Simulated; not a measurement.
# Sr4N8H16, r2SCAN: a self-consistent calculation at fixed positions

Program: an electronic-structure code (development build), plane waves with its own PAW datasets. The cell is strained, with displaced atoms. It was generated, and needn't be a real material.

## Input

Lengths are in Å, energies in eV and positions fractional. Keys for the starting density, mixing and convergence are left out.

```yaml
crystal:
  lattice:
    - [-2.736198, 2.82677, 5.544303]
    - [5.502824, -0.133152, 0.08173]
    - [2.469894, 8.423064, -5.648756]
  atoms:
    - { symbol: Sr, position: [0.003258, 0.003458, 0.996202] }
    - { symbol: Sr, position: [0.501394, 0.987968, 0.499497] }
    - { symbol: Sr, position: [0.134142, 0.271455, 0.623471] }
    - { symbol: Sr, position: [0.620659, 0.256414, 0.125187] }
    - { symbol: "N", position: [0.355613, 0.239121, 0.88627] }
    - { symbol: "N", position: [0.85424, 0.251529, 0.386261] }
    - { symbol: "N", position: [0.49424, 0.483046, 0.50428] }
    - { symbol: "N", position: [0.991799, 0.493309, 0.008069] }
    - { symbol: "N", position: [0.260762, 0.018468, 0.245713] }
    - { symbol: "N", position: [0.784929, 0.023816, 0.749951] }
    - { symbol: "N", position: [0.141343, 0.760761, 0.610337] }
    - { symbol: "N", position: [0.635374, 0.76196, 0.120397] }
    - { symbol: H, position: [0.131252, 0.699094, 0.728999] }
    - { symbol: H, position: [0.619801, 0.688298, 0.233462] }
    - { symbol: H, position: [0.175557, 0.795549, 0.275381] }
    - { symbol: H, position: [0.683058, 0.79426, 0.775263] }
    - { symbol: H, position: [0.463309, 0.696421, 0.064349] }
    - { symbol: H, position: [0.9836, 0.711491, 0.570384] }
    - { symbol: H, position: [0.17897, 0.102623, 0.284853] }
    - { symbol: H, position: [0.676482, 0.106997, 0.773947] }
    - { symbol: H, position: [0.488745, 0.563573, 0.386568] }
    - { symbol: H, position: [0.98858, 0.546067, 0.883737] }
    - { symbol: H, position: [0.437979, 0.139933, 0.848054] }
    - { symbol: H, position: [0.956665, 0.151737, 0.34215] }
    - { symbol: H, position: [0.152749, 0.548973, 0.056899] }
    - { symbol: H, position: [0.65948, 0.553308, 0.550132] }
    - { symbol: H, position: [0.443828, 0.465509, 0.850779] }
    - { symbol: H, position: [0.949508, 0.448921, 0.351438] }
kpoints:
  mp_grid: { grid: [3, 4, 2], shift: [0.0, 0.5, 0.0] }
magnetization:
  spin_polarized: false
scf:
  occupations: { method: fermi_dirac, width: 0.0227 }
  lower_state_search: "off"
hamiltonian:
  pseudopotentials: { kind: paw }
  xc: r2scan
basis:
  ecutwfc: 500
```

## Result

- Free energy: -17567.6136 eV per cell, -627.4148 eV per atom (its zero depends on the PAW datasets)
- Energy extrapolated to zero smearing: -17567.6136 eV per cell
- Valence electrons: 96
- k-points at the start of the run: 12
- Spin: not polarised

Electrons near each atom are the smooth valence density's integral over a sphere (radii in Å: Sr 1.40, N 1.02, H 0.66). The spheres may overlap, only waves up to 11 Å⁻¹ are summed, and the values aren't ionic charges.

| Atom | Electrons |
|---|---|
| Sr 1 | 8.02 |
| Sr 2 | 8.01 |
| Sr 3 | 8.01 |
| Sr 4 | 8.00 |
| N 5 | 5.03 |
| N 6 | 5.00 |
| N 7 | 5.01 |
| N 8 | 4.97 |
| N 9 | 5.10 |
| N 10 | 5.00 |
| N 11 | 5.07 |
| N 12 | 4.96 |
| H 13 | 0.69 |
| H 14 | 0.74 |
| H 15 | 0.79 |
| H 16 | 0.74 |
| H 17 | 0.77 |
| H 18 | 0.97 |
| H 19 | 0.95 |
| H 20 | 0.84 |
| H 21 | 0.70 |
| H 22 | 0.65 |
| H 23 | 0.85 |
| H 24 | 0.68 |
| H 25 | 0.89 |
| H 26 | 0.87 |
| H 27 | 0.76 |
| H 28 | 0.92 |

Long-wave Fourier components of the smooth valence density, as the integral over the cell of the density times exp(-iG·r), in electrons:

| h k l | d, Å | Re | Im |
|---|---|---|---|
| 0 0 1 | 10.120 | -0.21 | -0.27 |
| 1 0 0 | 6.176 | 0.16 | -0.91 |
| 1 0 -1 | 5.609 | 0.11 | -1.43 |
| 0 0 2 | 5.060 | 14.0 | -12.1 |
| 0 1 0 | 4.993 | 11.3 | -13.1 |
| 1 0 1 | 4.989 | 12.6 | 13.1 |
| 1 -1 -1 | 4.881 | 14.7 | -12.4 |
| 1 -1 0 | 4.875 | 0.12 | 0.20 |
| 0 1 1 | 4.756 | 0.96 | -0.59 |
| 0 1 -1 | 4.243 | 0.55 | -0.56 |
| 1 0 -2 | 4.193 | 0.31 | -1.03 |
| 1 -1 -2 | 4.035 | -0.99 | -0.61 |
| 1 -1 1 | 4.026 | 0.13 | -0.09 |
| 0 1 2 | 3.839 | 0.06 | 1.93 |

This state isn't known to be the ground state.
